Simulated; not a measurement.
# YSi2Pt2, r2SCAN: a self-consistent calculation at fixed positions

Program: an electronic-structure code (development build), plane waves with its own PAW datasets. The cell matches entry 1538208 of the Crystallography Open Database, at 0.982 times its volume per atom.

## Input

Lengths are in Å, energies in eV and positions fractional. Keys for the starting density, mixing and convergence are left out.

```yaml
crystal:
  lattice:
    - [0.0, 4.134954, 0.0]
    - [4.134954, 0.0, 0.0]
    - [2.067477, 2.067477, -4.876495]
  atoms:
    - { symbol: "Y", position: [0.0, 0.0, 0.0] }
    - { symbol: Si, position: [0.375, 0.375, 0.25] }
    - { symbol: Si, position: [0.625, 0.625, 0.75] }
    - { symbol: Pt, position: [0.75, 0.25, 0.5] }
    - { symbol: Pt, position: [0.25, 0.75, 0.5] }
kpoints:
  mp_grid: { grid: [5, 5, 4], shift: [0.0, 0.0, 0.5] }
magnetization:
  spin_polarized: false
scf:
  occupations: { method: fermi_dirac, width: 0.0155 }
  lower_state_search: "off"
hamiltonian:
  pseudopotentials: { kind: paw }
  xc: r2scan
basis:
  ecutwfc: 500
```

## Result

- Free energy: -30216.7940 eV per cell, -6043.3588 eV per atom (its zero depends on the PAW datasets)
- Energy extrapolated to zero smearing: -30216.7928 eV per cell
- Valence electrons: 55
- k-points at the start of the run: 30
- Spin: not polarised

Electrons near each atom are the smooth valence density's integral over a sphere (radii in Å: Y 1.40, Si 1.40, Pt 1.40). The spheres may overlap, only waves up to 11 Å⁻¹ are summed, and the values aren't ionic charges.

| Atom | Electrons |
|---|---|
| Y 1 | 8.83 |
| Si 2 | 3.97 |
| Si 3 | 3.97 |
| Pt 4 | 17.40 |
| Pt 5 | 17.40 |

Long-wave Fourier components of the smooth valence density, as the integral over the cell of the density times exp(-iG·r), in electrons:

| h k l | d, Å | Re | Im |
|---|---|---|---|
| 0 0 1 | 4.877 | -21.5 | 0.00 |
| 0 1 0 | 3.807 | 4.03 | 0.00 |
| 0 1 1 | 3.807 | 4.03 | 0.00 |
| 1 0 0 | 3.807 | 4.03 | 0.00 |
| 1 0 1 | 3.807 | 4.03 | 0.00 |
| 1 1 1 | 2.924 | -14.3 | 0.00 |
| 1 -1 0 | 2.924 | -14.3 | 0.00 |
| 0 1 2 | 2.556 | 5.05 | 0.00 |
| 0 1 -1 | 2.556 | 5.04 | 0.00 |
| 1 0 2 | 2.556 | 5.05 | 0.00 |
| 1 0 -1 | 2.556 | 5.04 | 0.00 |
| 1 1 0 | 2.508 | 22.1 | 0.00 |
| 1 1 2 | 2.508 | 22.0 | 0.00 |
| 1 -1 1 | 2.508 | 22.0 | 0.00 |

This state isn't known to be the ground state.
